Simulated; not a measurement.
# B7Er4Co8, PBE +U: a self-consistent calculation at fixed positions

Program: an electronic-structure code (development build), plane waves with its own PAW datasets. The cell is a crystal's, with a point defect. It was generated, and needn't be a real material.

## Input

Lengths are in Å, energies in eV and positions fractional. Keys for the starting density, mixing and convergence are left out.

```yaml
crystal:
  lattice:
    - [0.023531, 7.256871, 0.117159]
    - [7.127295, 0.023531, 0.025623]
    - [1.759387, -1.884025, -4.720022]
  atoms:
    - { symbol: B, position: [0.307782, 0.18534, 0.25868] }
    - { symbol: B, position: [0.31088, 0.695423, 0.258156] }
    - { symbol: B, position: [0.807877, 0.200829, 0.237818] }
    - { symbol: B, position: [0.81949, 0.666947, 0.25049] }
    - { symbol: B, position: [0.18777, 0.31171, 0.748758] }
    - { symbol: B, position: [0.680891, 0.314695, 0.76827] }
    - { symbol: B, position: [0.690261, 0.815313, 0.755674] }
    - { symbol: Er, position: [0.002119, 0.001828, 0.995522], spin: 3.0 }
    - { symbol: Er, position: [0.000703, 0.505685, 0.001761], spin: -3.0 }
    - { symbol: Er, position: [0.479044, 0.005868, 0.985687], spin: 3.0 }
    - { symbol: Er, position: [0.518195, 0.498123, 0.008343], spin: -3.0 }
    - { symbol: Co, position: [0.610931, 0.115818, 0.502787], spin: 3.0 }
    - { symbol: Co, position: [0.632419, 0.626928, 0.512981], spin: 3.0 }
    - { symbol: Co, position: [0.117076, 0.129368, 0.480559], spin: 3.0 }
    - { symbol: Co, position: [0.128551, 0.608724, 0.50156], spin: 3.0 }
    - { symbol: Co, position: [0.881921, 0.372785, 0.506828], spin: -3.0 }
    - { symbol: Co, position: [0.859615, 0.868306, 0.481398], spin: -3.0 }
    - { symbol: Co, position: [0.370173, 0.369331, 0.492734], spin: -3.0 }
    - { symbol: Co, position: [0.367844, 0.888402, 0.485112], spin: -3.0 }
kpoints:
  mp_grid: { grid: [3, 3, 4], shift: [0.0, 0.5, 0.5] }
magnetization:
  spin_polarized: true
scf:
  occupations: { method: fermi_dirac }
hamiltonian:
  pseudopotentials: { kind: paw }
  xc: pbe
  hubbard:
    sites:
      - { species: Co, l: d, u_eff: 4.0 }
      - { species: Er, l: f, u_eff: 6.45 }
    projectors: all-electron-ortho-atomic
basis:
  ecutwfc: 420
```

## Result

- Free energy: -90429.0831 eV per cell, -4759.4254 eV per atom (its zero depends on the PAW datasets)
- Energy extrapolated to zero smearing: -90428.9327 eV per cell
- Valence electrons: 245
- k-points at the start of the run: 18
- Spin: collinear

Electrons near each atom are the smooth valence density's integral over a sphere (radii in Å: B 1.15, Er 1.40, Co 1.39). The spheres may overlap, only waves up to 11 Å⁻¹ are summed, and the values aren't ionic charges. The spin moments are the program's own, from other spheres that don't overlap.

| Atom | Electrons | Spin moment, μB |
|---|---|---|
| B 1 | 2.92 | 0.00 |
| B 2 | 2.77 | 0.02 |
| B 3 | 2.77 | 0.01 |
| B 4 | 2.82 | 0.00 |
| B 5 | 2.83 | -0.01 |
| B 6 | 2.74 | 0.00 |
| B 7 | 2.80 | 0.01 |
| Er 8 | 19.89 | 3.02 |
| Er 9 | 19.92 | -2.98 |
| Er 10 | 19.89 | 3.02 |
| Er 11 | 19.92 | -3.02 |
| Co 12 | 17.08 | 1.49 |
| Co 13 | 17.07 | 1.50 |
| Co 14 | 17.02 | 1.51 |
| Co 15 | 17.02 | 1.49 |
| Co 16 | 17.21 | -1.26 |
| Co 17 | 16.81 | -1.71 |
| Co 18 | 17.15 | -1.42 |
| Co 19 | 17.08 | -1.42 |

Long-wave Fourier components of the smooth valence density, as its integral over the cell times exp(-iG·r), in electrons:

| h k l | d, Å | Re | Im |
|---|---|---|---|
| 1 0 0 | 6.695 | -0.56 | 1.11 |
| 0 1 0 | 6.679 | -1.00 | -4.85 |
| 1 1 0 | 5.100 | -10.4 | -4.15 |
| 1 0 -1 | 4.817 | 4.95 | 3.43 |
| 0 0 1 | 4.695 | -46.6 | -4.59 |
| 0 1 1 | 4.687 | 1.75 | -0.50 |
| 1 -1 -1 | 4.493 | 1.75 | -5.18 |
| 1 -1 0 | 4.427 | 1.38 | -3.24 |
| 1 1 -1 | 3.503 | 7.48 | 0.64 |
| 2 0 -1 | 3.421 | 52.4 | -2.58 |
| 1 1 1 | 3.408 | 7.62 | -5.78 |
| 2 0 0 | 3.347 | 51.0 | 0.97 |
| 0 2 0 | 3.339 | 56.4 | -3.16 |
| 0 1 -1 | 3.333 | -1.76 | 2.33 |

This state isn't known to be the ground state. An open f shell has many self-consistent states, and a run often ends in a higher one.
